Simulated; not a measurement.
# Pd4Sb8, r2SCAN: a self-consistent calculation at fixed positions

Program: an electronic-structure code (development build), plane waves with its own PAW datasets. The cell matches entry 5910112 of the Crystallography Open Database, at 0.986 times its volume per atom.

## Input

Lengths are in Å, energies in eV and positions fractional. Keys for the starting density, mixing and convergence are left out.

```yaml
crystal:
  lattice:
    - [6.39928403, 0.0, 0.0]
    - [0.0, 6.39928403, 0.0]
    - [0.0, 0.0, 6.39928403]
  atoms:
    - { symbol: Pd, position: [0.0, 0.0, 0.0] }
    - { symbol: Pd, position: [0.5, 0.0, 0.5] }
    - { symbol: Pd, position: [0.5, 0.5, 0.0] }
    - { symbol: Pd, position: [0.0, 0.5, 0.5] }
    - { symbol: Sb, position: [0.384, 0.384, 0.384] }
    - { symbol: Sb, position: [0.116, 0.616, 0.884] }
    - { symbol: Sb, position: [0.884, 0.116, 0.616] }
    - { symbol: Sb, position: [0.616, 0.884, 0.116] }
    - { symbol: Sb, position: [0.616, 0.616, 0.616] }
    - { symbol: Sb, position: [0.884, 0.384, 0.116] }
    - { symbol: Sb, position: [0.116, 0.884, 0.384] }
    - { symbol: Sb, position: [0.384, 0.116, 0.884] }
kpoints:
  mp_grid: { grid: [3, 3, 3], shift: [0.5, 0.5, 0.5] }
magnetization:
  spin_polarized: false
scf:
  occupations: { method: fermi_dirac, width: 0.0497 }
  lower_state_search: "off"
hamiltonian:
  pseudopotentials: { kind: paw }
  xc: r2scan
basis:
  ecutwfc: 500
```

## Result

- Free energy: -79938.9110 eV per cell, -6661.5759 eV per atom (its zero depends on the PAW datasets)
- Energy extrapolated to zero smearing: -79938.9045 eV per cell
- Valence electrons: 192
- k-points at the start of the run: 4
- Spin: not polarised

Electrons near each atom are the smooth valence density's integral over a sphere (radii in Å: Pd 1.40, Sb 1.40). The spheres may overlap, only waves up to 11 Å⁻¹ are summed, and the values aren't ionic charges.

| Atom | Electrons |
|---|---|
| Pd 1 | 17.53 |
| Pd 2 | 17.53 |
| Pd 3 | 17.53 |
| Pd 4 | 17.53 |
| Sb 5 | 13.25 |
| Sb 6 | 13.25 |
| Sb 7 | 13.25 |
| Sb 8 | 13.25 |
| Sb 9 | 13.25 |
| Sb 10 | 13.25 |
| Sb 11 | 13.25 |
| Sb 12 | 13.25 |

Long-wave Fourier components of the smooth valence density, as its integral over the cell times exp(-iG·r), in electrons:

| h k l | d, Å | Re | Im |
|---|---|---|---|
| 1 1 1 | 3.695 | 19.4 | 0.00 |
| 1 1 -1 | 3.695 | 19.4 | 0.00 |
| 1 -1 1 | 3.695 | 19.4 | 0.00 |
| 1 -1 -1 | 3.695 | 19.4 | 0.00 |
| 0 0 2 | 3.200 | 57.4 | 0.00 |
| 0 2 0 | 3.200 | 57.4 | 0.00 |
| 2 0 0 | 3.200 | 57.4 | 0.00 |
| 0 2 1 | 2.862 | 45.0 | 0.00 |
| 0 2 -1 | 2.862 | -45.0 | 0.00 |
| 1 0 2 | 2.862 | 45.0 | 0.00 |
| 1 0 -2 | 2.862 | -45.0 | 0.00 |
| 2 1 0 | 2.862 | 45.0 | 0.00 |
| 2 -1 0 | 2.862 | -45.0 | 0.00 |
| 1 1 2 | 2.612 | -30.9 | 0.00 |

This state isn't known to be the ground state.
